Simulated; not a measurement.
# Cr6Tb2, r2SCAN: a self-consistent calculation at fixed positions

Program: an electronic-structure code (development build), plane waves with its own PAW datasets. The cell is a known structure type with other elements put in, at an estimated volume. It was generated, and needn't be a real material.

## Input

Lengths are in Å, energies in eV and positions fractional. Keys for the starting density, mixing and convergence are left out.

```yaml
crystal:
  lattice:
    - [4.90374434, 0.0, 0.0]
    - [0.0, 4.90374434, 0.0]
    - [0.0, 0.0, 4.90374434]
  atoms:
    - { symbol: Cr, position: [0.25, 0.0, 0.5], spin: 3.0 }
    - { symbol: Cr, position: [0.5, 0.75, 0.0], spin: -3.0 }
    - { symbol: Cr, position: [0.75, 0.0, 0.5], spin: 3.0 }
    - { symbol: Cr, position: [0.5, 0.25, 0.0], spin: -3.0 }
    - { symbol: Cr, position: [0.0, 0.5, 0.75], spin: 3.0 }
    - { symbol: Cr, position: [0.0, 0.5, 0.25], spin: -3.0 }
    - { symbol: Tb, position: [0.0, 0.0, 0.0], spin: 6.0 }
    - { symbol: Tb, position: [0.5, 0.5, 0.5], spin: -6.0 }
kpoints:
  mp_grid: { grid: [4, 4, 4], shift: [0.0, 0.0, 0.0] }
magnetization:
  spin_polarized: true
scf:
  occupations: { method: fermi_dirac }
hamiltonian:
  pseudopotentials: { kind: paw }
  xc: r2scan
basis:
  ecutwfc: 500
```

## Result

- Free energy: -40204.8348 eV per cell, -5025.6043 eV per atom (its zero depends on the PAW datasets)
- Energy extrapolated to zero smearing: -40204.7195 eV per cell
- Valence electrons: 122
- k-points at the start of the run: 36 (the crystal's symmetry wasn't imposed)
- Spin: collinear
- Total spin moment of the cell: about 0.0 μB

Electrons near each atom are the smooth valence density's integral over a sphere (radii in Å: Cr 1.40, Tb 1.40). The spheres may overlap, only waves up to 11 Å⁻¹ are summed, and the values aren't ionic charges. The spin moments are the program's own, from other spheres that don't overlap.

| Atom | Electrons | Spin moment, μB |
|---|---|---|
| Cr 1 | 13.58 | -2.76 |
| Cr 2 | 13.58 | -2.76 |
| Cr 3 | 13.58 | 2.76 |
| Cr 4 | 13.58 | 2.76 |
| Cr 5 | 13.58 | 2.76 |
| Cr 6 | 13.58 | -2.76 |
| Tb 7 | 17.33 | 6.28 |
| Tb 8 | 17.33 | -6.28 |

Long-wave Fourier components of the smooth valence density, as its integral over the cell times exp(-iG·r), in electrons:

| h k l | d, Å | Re | Im |
|---|---|---|---|
| 0 1 1 | 3.467 | 5.01 | 0.00 |
| 0 1 -1 | 3.467 | 4.98 | -0.01 |
| 1 0 1 | 3.467 | 4.98 | 0.01 |
| 1 0 -1 | 3.467 | 5.01 | 0.00 |
| 1 1 0 | 3.467 | 5.01 | 0.00 |
| 1 -1 0 | 3.467 | 4.98 | 0.01 |
| 0 0 2 | 2.452 | 35.2 | 0.00 |
| 0 2 0 | 2.452 | 35.2 | 0.00 |
| 2 0 0 | 2.452 | 35.2 | 0.00 |
| 0 1 2 | 2.193 | 28.9 | 0.01 |
| 0 1 -2 | 2.193 | 29.0 | 0.00 |
| 0 2 1 | 2.193 | -28.9 | 0.01 |
| 0 2 -1 | 2.193 | -29.0 | 0.00 |
| 1 0 2 | 2.193 | -29.0 | 0.00 |

This state isn't known to be the ground state. An open f shell has many self-consistent states, and a run often ends in a higher one.
